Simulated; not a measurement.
# Hf6Si6Ni4, PBE: a self-consistent calculation at fixed positions

Program: an electronic-structure code (development build), plane waves with its own PAW datasets. The cell is strained, with displaced atoms. It was generated, and needn't be a real material.

## Input

Lengths are in Å, energies in eV and positions fractional. Keys for the starting density, mixing and convergence are left out.

```yaml
crystal:
  lattice:
    - [3.856334, -0.052578, -0.016314]
    - [1.995842, -5.110747, 0.076679]
    - [0.055373, 0.223713, -13.335359]
  atoms:
    - { symbol: Hf, position: [0.105467, 0.725169, 0.746969] }
    - { symbol: Hf, position: [0.88596, 0.246478, 0.243443] }
    - { symbol: Si, position: [0.841835, 0.355645, 0.741675] }
    - { symbol: Si, position: [0.177692, 0.627593, 0.250276] }
    - { symbol: Si, position: [0.066868, 0.795127, 0.973686] }
    - { symbol: Si, position: [0.864714, 0.23169, 0.458758] }
    - { symbol: Si, position: [0.904804, 0.230533, 0.036417] }
    - { symbol: Si, position: [0.085716, 0.790662, 0.555049] }
    - { symbol: Ni, position: [0.667892, 0.606393, 0.900481] }
    - { symbol: Ni, position: [0.269688, 0.423161, 0.422742] }
    - { symbol: Ni, position: [0.237149, 0.444853, 0.094767] }
    - { symbol: Ni, position: [0.707017, 0.57586, 0.572657] }
    - { symbol: Hf, position: [0.444573, 0.193154, 0.883262] }
    - { symbol: Hf, position: [0.603576, 0.826208, 0.373544] }
    - { symbol: Hf, position: [0.587922, 0.873175, 0.110944] }
    - { symbol: Hf, position: [0.514649, 0.109568, 0.622223] }
kpoints:
  mp_grid: { grid: [5, 4, 2], shift: [0.5, 0.0, 0.5] }
magnetization:
  spin_polarized: false
scf:
  occupations: { method: fermi_dirac }
  lower_state_search: "off"
hamiltonian:
  pseudopotentials: { kind: paw }
  xc: pbe
basis:
  ecutwfc: 420
```

## Result

- Free energy: -121512.5797 eV per cell, -7594.5362 eV per atom (its zero depends on the PAW datasets)
- Energy extrapolated to zero smearing: -121512.4421 eV per cell
- Valence electrons: 252
- k-points at the start of the run: 20
- Spin: not polarised

Electrons near each atom are the smooth valence density's integral over a sphere (radii in Å: Hf 1.40, Si 1.40, Ni 1.38). The spheres may overlap, only waves up to 11 Å⁻¹ are summed, and the values aren't ionic charges.

| Atom | Electrons |
|---|---|
| Hf 1 | 24.00 |
| Hf 2 | 23.94 |
| Si 3 | 3.64 |
| Si 4 | 3.67 |
| Si 5 | 3.78 |
| Si 6 | 3.80 |
| Si 7 | 3.84 |
| Si 8 | 3.96 |
| Ni 9 | 17.91 |
| Ni 10 | 17.97 |
| Ni 11 | 18.12 |
| Ni 12 | 18.09 |
| Hf 13 | 23.90 |
| Hf 14 | 23.89 |
| Hf 15 | 24.02 |
| Hf 16 | 24.09 |

Long-wave Fourier components of the smooth valence density, as the integral over the cell of the density times exp(-iG·r), in electrons:

| h k l | d, Å | Re | Im |
|---|---|---|---|
| 0 0 1 | 13.329 | 0.29 | 0.28 |
| 0 0 2 | 6.665 | -4.15 | -2.85 |
| 0 1 0 | 5.081 | -10.4 | 4.55 |
| 0 1 -1 | 4.802 | 11.6 | -2.22 |
| 0 1 1 | 4.695 | -9.33 | -6.53 |
| 0 0 3 | 4.443 | -6.48 | -0.74 |
| 0 1 -2 | 4.108 | -14.3 | 13.1 |
| 0 1 2 | 3.977 | -15.2 | -10.4 |
| 1 1 0 | 3.637 | -51.0 | 16.7 |
| 1 0 0 | 3.572 | -44.0 | 16.2 |
| 1 1 -1 | 3.512 | 27.0 | -3.77 |
| 1 1 1 | 3.506 | -29.2 | 8.41 |
| 1 0 1 | 3.468 | 10.9 | -16.3 |
| 1 0 -1 | 3.433 | -12.0 | 1.20 |

This state isn't known to be the ground state. Spin polarisation was switched off, and a magnetic state may lie much lower.
